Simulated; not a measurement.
# Sr2IrO6B2, r2SCAN: a self-consistent calculation at fixed positions

Program: an electronic-structure code (development build), plane waves with its own PAW datasets. The cell is a known structure type with other elements put in, at an estimated volume. It was generated, and needn't be a real material.

## Input

Lengths are in Å, energies in eV and positions fractional. Keys for the starting density, mixing and convergence are left out.

```yaml
crystal:
  lattice:
    - [0.0, 5.18436, 0.0]
    - [4.546203, -2.59218, 0.0]
    - [2.94499, 0.0, -5.381144]
  atoms:
    - { symbol: Sr, position: [0.2895, 0.579, 0.183] }
    - { symbol: Sr, position: [0.7105, 0.421, 0.817] }
    - { symbol: Ir, position: [0.5, 0.0, 0.5] }
    - { symbol: O, position: [0.7427, 0.9546, 0.7681] }
    - { symbol: O, position: [0.7881, 0.0454, 0.2319] }
    - { symbol: O, position: [0.2573, 0.0454, 0.2319] }
    - { symbol: O, position: [0.2119, 0.9546, 0.7681] }
    - { symbol: O, position: [0.2305, 0.461, 0.666] }
    - { symbol: O, position: [0.7695, 0.539, 0.334] }
    - { symbol: B, position: [0.065, 0.13, 0.738] }
    - { symbol: B, position: [0.935, 0.87, 0.262] }
kpoints:
  mp_grid: { grid: [4, 5, 4], shift: [0.5, 0.0, 0.5] }
magnetization:
  spin_polarized: false
scf:
  occupations: { method: fermi_dirac }
  lower_state_search: "off"
hamiltonian:
  pseudopotentials: { kind: paw }
  xc: r2scan
basis:
  ecutwfc: 500
```

## Result

- Free energy: -22792.8454 eV per cell, -2072.0769 eV per atom (its zero depends on the PAW datasets)
- Energy extrapolated to zero smearing: -22792.8014 eV per cell
- Valence electrons: 79
- k-points at the start of the run: 40
- Spin: not polarised

Electrons near each atom are the smooth valence density's integral over a sphere (radii in Å: Sr 1.40, Ir 1.40, O 0.95, B 1.15). The spheres may overlap, only waves up to 11 Å⁻¹ are summed, and the values aren't ionic charges.

| Atom | Electrons |
|---|---|
| Sr 1 | 8.06 |
| Sr 2 | 8.06 |
| Ir 3 | 16.17 |
| O 4 | 5.90 |
| O 5 | 5.90 |
| O 6 | 5.90 |
| O 7 | 5.90 |
| O 8 | 5.92 |
| O 9 | 5.92 |
| B 10 | 5.18 |
| B 11 | 5.18 |

Long-wave Fourier components of the smooth valence density, as its integral over the cell times exp(-iG·r), in electrons:

| h k l | d, Å | Re | Im |
|---|---|---|---|
| 0 0 1 | 5.381 | -11.4 | 0.00 |
| 0 1 1 | 4.357 | -5.56 | 0.00 |
| 1 0 0 | 4.347 | -9.43 | 0.00 |
| 1 -1 0 | 4.347 | -9.43 | 0.00 |
| 0 1 0 | 3.988 | 13.7 | 0.00 |
| 1 0 1 | 3.920 | 9.56 | 0.00 |
| 1 -1 -1 | 3.920 | 9.56 | 0.00 |
| 1 0 -1 | 3.017 | 8.40 | 0.00 |
| 1 -1 1 | 3.017 | 8.40 | 0.00 |
| 0 1 2 | 2.994 | 1.17 | 0.00 |
| 0 0 2 | 2.691 | -19.0 | 0.00 |
| 0 1 -1 | 2.652 | -7.72 | 0.00 |
| 1 1 1 | 2.616 | 11.9 | 0.00 |
| 1 -2 -1 | 2.616 | 11.9 | 0.00 |

This state isn't known to be the ground state.
